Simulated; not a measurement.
# B4Nd8, PBE: a self-consistent calculation at fixed positions

Program: an electronic-structure code (development build), plane waves with its own PAW datasets. The cell is a known structure type with other elements put in, at an estimated volume. It was generated, and needn't be a real material.

## Input

Lengths are in Å, energies in eV and positions fractional. Keys for the starting density, mixing and convergence are left out.

```yaml
crystal:
  lattice:
    - [0.0, 6.72419897, 0.0]
    - [12.30163431, 0.0, 0.0]
    - [3.07540908, 3.36209949, -5.44712271]
  atoms:
    - { symbol: B, position: [0.25, 0.0, 0.0], spin: 0.0 }
    - { symbol: B, position: [0.25, 0.5, 0.0], spin: 0.0 }
    - { symbol: B, position: [0.75, 0.0, 0.0], spin: 0.0 }
    - { symbol: B, position: [0.75, 0.5, 0.0], spin: 0.0 }
    - { symbol: Nd, position: [0.11, 0.1595, 0.78], spin: 3.0 }
    - { symbol: Nd, position: [0.11, 0.6595, 0.78], spin: -3.0 }
    - { symbol: Nd, position: [0.61, 0.4505, 0.78], spin: 3.0 }
    - { symbol: Nd, position: [0.61, 0.9505, 0.78], spin: -3.0 }
    - { symbol: Nd, position: [0.39, 0.0495, 0.22], spin: 3.0 }
    - { symbol: Nd, position: [0.39, 0.5495, 0.22], spin: -3.0 }
    - { symbol: Nd, position: [0.89, 0.3405, 0.22], spin: 3.0 }
    - { symbol: Nd, position: [0.89, 0.8405, 0.22], spin: -3.0 }
kpoints:
  mp_grid: { grid: [3, 2, 4], shift: [0.5, 0.0, 0.5] }
magnetization:
  spin_polarized: true
scf:
  occupations: { method: gaussian, width: 0.0345 }
hamiltonian:
  pseudopotentials: { kind: paw }
  xc: pbe
basis:
  ecutwfc: 420
```

## Result

- Free energy: -59263.1781 eV per cell, -4938.5982 eV per atom (its zero depends on the PAW datasets)
- Energy extrapolated to zero smearing: -59263.1734 eV per cell
- Valence electrons: 124
- k-points at the start of the run: 12
- Spin: collinear
- Total spin moment of the cell: about 0.0 μB

Electrons near each atom are the smooth valence density's integral over a sphere (radii in Å: B 1.15, Nd 1.40). The spheres may overlap, only waves up to 11 Å⁻¹ are summed, and the values aren't ionic charges. The spin moments are the program's own, from other spheres that don't overlap.

| Atom | Electrons | Spin moment, μB |
|---|---|---|
| B 1 | 2.77 | 0.00 |
| B 2 | 2.77 | 0.00 |
| B 3 | 2.77 | 0.00 |
| B 4 | 2.77 | 0.00 |
| Nd 5 | 11.60 | 3.17 |
| Nd 6 | 11.60 | -3.17 |
| Nd 7 | 11.60 | 3.17 |
| Nd 8 | 11.60 | -3.17 |
| Nd 9 | 11.60 | 3.17 |
| Nd 10 | 11.60 | -3.17 |
| Nd 11 | 11.60 | 3.17 |
| Nd 12 | 11.60 | -3.17 |

Long-wave Fourier components of the smooth valence density, as its integral over the cell times exp(-iG·r), in electrons:

| h k l | d, Å | Re | Im |
|---|---|---|---|
| 0 0 1 | 5.447 | 27.0 | 0.00 |
| 0 2 1 | 5.356 | 27.5 | 0.00 |
| 0 2 0 | 5.356 | 27.5 | 0.00 |
| 1 2 2 | 3.487 | 58.6 | 0.00 |
| 1 -2 -1 | 3.487 | 58.6 | 0.00 |
| 1 2 0 | 3.487 | -58.6 | 0.00 |
| 1 -2 1 | 3.487 | -58.6 | 0.00 |
| 2 0 1 | 3.362 | 52.6 | 0.00 |
| 0 2 2 | 3.127 | -0.27 | 0.00 |
| 0 2 -1 | 3.127 | -0.25 | 0.00 |
| 0 4 1 | 3.075 | -41.6 | 0.00 |
| 2 0 0 | 2.861 | 3.91 | 0.00 |
| 2 0 2 | 2.861 | 3.91 | 0.00 |
| 2 2 2 | 2.848 | 4.48 | 0.00 |

This state isn't known to be the ground state. An open f shell has many self-consistent states, and a run often ends in a higher one.
